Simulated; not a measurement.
# O6B2Ba6Ga2, PBE: a self-consistent calculation at fixed positions

Program: an electronic-structure code (development build), plane waves with its own PAW datasets. The cell is a known structure type with other elements put in, at an estimated volume. It was generated, and needn't be a real material.

## Input

Lengths are in Å, energies in eV and positions fractional. Keys for the starting density, mixing and convergence are left out.

```yaml
crystal:
  lattice:
    - [2.764079, 4.787524, 0.0]
    - [-2.764079, 4.787524, 0.0]
    - [0.0, 0.0, 13.570213]
  atoms:
    - { symbol: O, position: [0.5198, 0.5198, 0.25] }
    - { symbol: O, position: [0.4802, 0.0396, 0.75] }
    - { symbol: O, position: [0.9604, 0.5198, 0.25] }
    - { symbol: O, position: [0.4802, 0.4802, 0.75] }
    - { symbol: O, position: [0.5198, 0.9604, 0.25] }
    - { symbol: O, position: [0.0396, 0.4802, 0.75] }
    - { symbol: B, position: [0.3333, 0.3334, 0.75] }
    - { symbol: B, position: [0.6666, 0.6667, 0.25] }
    - { symbol: Ba, position: [0.3333, 0.3334, 0.09766] }
    - { symbol: Ba, position: [0.6666, 0.6667, 0.59766] }
    - { symbol: Ba, position: [0.3333, 0.3334, 0.40234] }
    - { symbol: Ba, position: [0.6667, 0.6667, 0.90234] }
    - { symbol: Ba, position: [0.0, 0.0, 0.25] }
    - { symbol: Ba, position: [0.0, 0.0, 0.75] }
    - { symbol: Ga, position: [0.0, 0.0, 0.0] }
    - { symbol: Ga, position: [0.0, 0.0, 0.5] }
kpoints:
  mp_grid: { grid: [4, 4, 2], shift: [0.0, 0.0, 0.5] }
magnetization:
  spin_polarized: false
scf:
  occupations: { method: fermi_dirac }
  lower_state_search: "off"
hamiltonian:
  pseudopotentials: { kind: paw }
  xc: pbe
basis:
  ecutwfc: 420
```

## Result

- Free energy: -46995.8022 eV per cell, -2937.2376 eV per atom (its zero depends on the PAW datasets)
- Energy extrapolated to zero smearing: -46995.6518 eV per cell
- Valence electrons: 128
- k-points at the start of the run: 16
- Spin: not polarised

Electrons near each atom are the smooth valence density's integral over a sphere (radii in Å: O 0.95, B 1.15, Ba 1.40, Ga 1.40). The spheres may overlap, only waves up to 11 Å⁻¹ are summed, and the values aren't ionic charges.

| Atom | Electrons |
|---|---|
| O 1 | 5.83 |
| O 2 | 5.83 |
| O 3 | 5.83 |
| O 4 | 5.83 |
| O 5 | 5.83 |
| O 6 | 5.83 |
| B 7 | 5.03 |
| B 8 | 5.03 |
| Ba 9 | 7.37 |
| Ba 10 | 7.37 |
| Ba 11 | 7.37 |
| Ba 12 | 7.37 |
| Ba 13 | 7.43 |
| Ba 14 | 7.43 |
| Ga 15 | 11.92 |
| Ga 16 | 11.91 |

Long-wave Fourier components of the smooth valence density, as its integral over the cell times exp(-iG·r), in electrons:

| h k l | d, Å | Re | Im |
|---|---|---|---|
| 0 0 2 | 6.785 | -20.6 | 0.00 |
| 0 1 0 | 4.787 | 9.34 | 0.00 |
| 1 0 0 | 4.787 | 9.35 | 0.00 |
| 1 1 0 | 4.787 | 9.35 | 0.00 |
| 0 1 1 | 4.515 | -3.14 | 0.00 |
| 0 1 -1 | 4.515 | 3.14 | 0.00 |
| 1 0 1 | 4.515 | -3.14 | 0.00 |
| 1 0 -1 | 4.515 | 3.15 | 0.00 |
| 1 1 1 | 4.515 | 3.14 | 0.00 |
| 1 1 -1 | 4.515 | -3.15 | 0.00 |
| 0 1 2 | 3.912 | 19.4 | 0.00 |
| 0 1 -2 | 3.912 | 19.4 | 0.00 |
| 1 0 2 | 3.912 | 19.4 | 0.00 |
| 1 0 -2 | 3.912 | 19.4 | 0.00 |

This state isn't known to be the ground state.
